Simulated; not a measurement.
# CdTiO3, a composed functional: a self-consistent calculation at fixed positions

Program: an electronic-structure code (development build), plane waves with its own PAW datasets. The cell is a known structure type with other elements put in, at an estimated volume. It was generated, and needn't be a real material.

## Input

Lengths are in Å, energies in eV and positions fractional. Keys for the starting density, mixing and convergence are left out.

```yaml
crystal:
  lattice:
    - [3.75137369, 0.0, 0.0]
    - [0.0, 3.75137369, 0.0]
    - [0.0, 0.0, 3.97851373]
  atoms:
    - { symbol: Cd, position: [0.0, 0.0, 0.0], spin: 0.0 }
    - { symbol: Ti, position: [0.5, 0.5, 0.5368], spin: 1.0 }
    - { symbol: O, position: [0.5, 0.5, 0.11], spin: 0.0 }
    - { symbol: O, position: [0.5, 0.0, 0.609], spin: 0.0 }
    - { symbol: O, position: [0.0, 0.5, 0.609], spin: 0.0 }
kpoints:
  mp_grid: { grid: [3, 3, 3], shift: [0, 0, 0] }
magnetization:
  spin_polarized: true
scf:
  occupations: { method: fermi_dirac }
hamiltonian:
  pseudopotentials: { kind: paw }
  xc:
    exchange: pbe
    correlation: pbe
    exx: { coeff: 0.377, omega: 0.114 }
basis:
  ecutwfc: 420
```

## Result

The hybrid ran on the mesh above. Its free energy and density were then corrected to a 5×5×5 mesh, by adding the change that a PBE run showed between the two meshes.

- Free energy: -12463.8904 eV per cell, -2492.7781 eV per atom (its zero depends on the PAW datasets)
- Valence electrons: 50
- k-points at the start of the run: 6
- Spin: collinear, with every site's spin moment under 0.01 μB

Electrons near each atom are the smooth valence density's integral over a sphere (radii in Å: Cd 1.40, Ti 1.40, O 0.95). The spheres may overlap, only waves up to 11 Å⁻¹ are summed, and the values aren't ionic charges.

| Atom | Electrons |
|---|---|
| Cd 1 | 18.38 |
| Ti 2 | 12.73 |
| O 3 | 5.83 |
| O 4 | 5.84 |
| O 5 | 5.84 |

Long-wave Fourier components of the smooth valence density, as the integral over the cell of the density times exp(-iG·r), in electrons:

| h k l | d, Å | Re | Im |
|---|---|---|---|
| 0 0 1 | 3.978 | 3.14 | 5.28 |
| 0 1 0 | 3.751 | 1.81 | 0.00 |
| 1 0 0 | 3.751 | 1.81 | 0.00 |
| 0 1 1 | 2.729 | 15.7 | 1.28 |
| 0 1 -1 | 2.729 | 15.7 | -1.28 |
| 1 0 1 | 2.729 | 15.7 | 1.28 |
| 1 0 -1 | 2.729 | 15.7 | -1.28 |
| 1 1 0 | 2.653 | 14.5 | 0.00 |
| 1 -1 0 | 2.653 | 14.5 | 0.00 |
| 1 1 1 | 2.207 | 13.3 | -5.42 |
| 1 1 -1 | 2.207 | 13.3 | 5.42 |
| 1 -1 1 | 2.207 | 13.3 | -5.42 |
| 1 -1 -1 | 2.207 | 13.3 | 5.42 |
| 0 0 2 | 1.989 | 15.3 | -11.1 |

This state isn't known to be the ground state. A hybrid can settle in a wrong state on a partly filled d or f shell, so these values are doubtful.
